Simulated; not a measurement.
# Rh3Si4Nb4, a composed functional: a self-consistent calculation at fixed positions

Program: an electronic-structure code (development build), plane waves with its own PAW datasets. The cell is a crystal's, with a point defect. It was generated, and needn't be a real material.

## Input

Lengths are in Å, energies in eV and positions fractional. Keys for the starting density, mixing and convergence are left out.

```yaml
crystal:
  lattice:
    - [6.423662, 0.013014, -0.015556]
    - [0.00764, 3.772346, -0.013188]
    - [-0.017769, -0.02566, 7.383199]
  atoms:
    - { symbol: Rh, position: [0.165718, 0.261327, 0.569838] }
    - { symbol: Rh, position: [0.645117, 0.231391, 0.936386] }
    - { symbol: Rh, position: [0.865836, 0.760026, 0.431703] }
    - { symbol: Si, position: [0.779507, 0.251989, 0.617465] }
    - { symbol: Si, position: [0.738574, 0.755782, 0.143358] }
    - { symbol: Si, position: [0.26864, 0.232967, 0.867592] }
    - { symbol: Si, position: [0.226606, 0.737401, 0.373696] }
    - { symbol: Nb, position: [0.029188, 0.242525, 0.18402] }
    - { symbol: Nb, position: [0.484439, 0.752689, 0.670963] }
    - { symbol: Nb, position: [0.516553, 0.26445, 0.315859] }
    - { symbol: Nb, position: [0.965078, 0.769903, 0.829628] }
kpoints:
  mp_grid: { grid: [3, 5, 3], shift: [0.0, 0.0, 0.0] }
magnetization:
  spin_polarized: false
scf:
  occupations: { method: fermi_dirac }
  lower_state_search: "off"
hamiltonian:
  pseudopotentials: { kind: paw }
  xc: { exchange: slater, correlation: none }
basis:
  ecutwfc: 420
```

## Result

- Free energy: -38169.9457 eV per cell, -3469.9951 eV per atom (its zero depends on the PAW datasets)
- Energy extrapolated to zero smearing: -38169.8278 eV per cell
- Valence electrons: 119
- k-points at the start of the run: 23
- Spin: not polarised

Electrons near each atom are the smooth valence density's integral over a sphere (radii in Å: Rh 1.40, Si 1.40, Nb 1.40). The spheres may overlap, only waves up to 11 Å⁻¹ are summed, and the values aren't ionic charges.

| Atom | Electrons |
|---|---|
| Rh 1 | 16.66 |
| Rh 2 | 16.45 |
| Rh 3 | 16.73 |
| Si 4 | 3.94 |
| Si 5 | 3.92 |
| Si 6 | 3.67 |
| Si 7 | 3.96 |
| Nb 8 | 11.29 |
| Nb 9 | 11.25 |
| Nb 10 | 11.24 |
| Nb 11 | 11.25 |

Long-wave Fourier components of the smooth valence density, as its integral over the cell times exp(-iG·r), in electrons:

| h k l | d, Å | Re | Im |
|---|---|---|---|
| 0 0 1 | 7.383 | -14.4 | 5.08 |
| 1 0 0 | 6.424 | 8.55 | 10.7 |
| 1 0 -1 | 4.858 | -10.4 | 16.1 |
| 1 0 1 | 4.835 | -2.80 | 7.46 |
| 0 1 0 | 3.772 | 2.29 | -12.4 |
| 0 0 2 | 3.692 | 4.26 | 8.76 |
| 0 1 -1 | 3.369 | 11.0 | -12.0 |
| 0 1 1 | 3.350 | -6.11 | -9.34 |
| 1 1 0 | 3.259 | -9.74 | 11.0 |
| 1 -1 0 | 3.247 | 11.7 | -6.22 |
| 2 0 0 | 3.212 | 12.8 | -8.86 |
| 1 0 -2 | 3.207 | 22.5 | 7.64 |
| 1 0 2 | 3.194 | -14.7 | 2.99 |
| 1 1 -1 | 2.990 | 15.7 | 3.66 |

This state isn't known to be the ground state.
